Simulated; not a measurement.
# AuBr, PBE: a self-consistent calculation at fixed positions

Program: an electronic-structure code (development build), plane waves with its own PAW datasets. The cell is a known structure type with other elements put in, at an estimated volume. It was generated, and needn't be a real material.

## Input

Lengths are in Å, energies in eV and positions fractional. Keys for the starting density, mixing and convergence are left out.

```yaml
crystal:
  lattice:
    - [0.0, 2.898439, 2.898439]
    - [2.898439, 0.0, 2.898439]
    - [2.898439, 2.898439, 0.0]
  atoms:
    - { symbol: Au, position: [0.5, 0.5, 0.5] }
    - { symbol: Br, position: [0.0, 0.0, 0.0] }
kpoints:
  mp_grid: { grid: [5, 5, 5], shift: [0.0, 0.0, 0.0] }
magnetization:
  spin_polarized: false
scf:
  occupations: { method: fermi_dirac }
  lower_state_search: "off"
hamiltonian:
  pseudopotentials: { kind: paw }
  xc: pbe
basis:
  ecutwfc: 420
```

## Result

- Free energy: -15932.0822 eV per cell, -7966.0411 eV per atom (its zero depends on the PAW datasets)
- Energy extrapolated to zero smearing: -15932.0663 eV per cell
- Valence electrons: 26
- k-points at the start of the run: 10
- Spin: not polarised

Electrons near each atom are the smooth valence density's integral over a sphere (radii in Å: Au 1.40, Br 1.40). The spheres may overlap, only waves up to 11 Å⁻¹ are summed, and the values aren't ionic charges.

| Atom | Electrons |
|---|---|
| Au 1 | 17.62 |
| Br 2 | 5.99 |

Long-wave Fourier components of the smooth valence density, as the integral over the cell of the density times exp(-iG·r), in electrons:

| h k l | d, Å | Re | Im |
|---|---|---|---|
| 0 0 1 | 3.347 | -9.44 | 0.00 |
| 0 1 0 | 3.347 | -9.44 | 0.00 |
| 1 0 0 | 3.347 | -9.44 | 0.00 |
| 1 1 1 | 3.347 | -9.44 | 0.00 |
| 0 1 1 | 2.898 | 14.0 | 0.00 |
| 1 0 1 | 2.898 | 14.0 | 0.00 |
| 1 1 0 | 2.898 | 14.0 | 0.00 |
| 0 1 -1 | 2.050 | 8.29 | 0.00 |
| 1 0 -1 | 2.050 | 8.29 | 0.00 |
| 1 1 2 | 2.050 | 8.29 | 0.00 |
| 1 -1 0 | 2.050 | 8.29 | 0.00 |
| 1 2 1 | 2.050 | 8.29 | 0.00 |
| 2 1 1 | 2.050 | 8.29 | 0.00 |
| 0 1 2 | 1.748 | -5.29 | 0.00 |

This state isn't known to be the ground state.
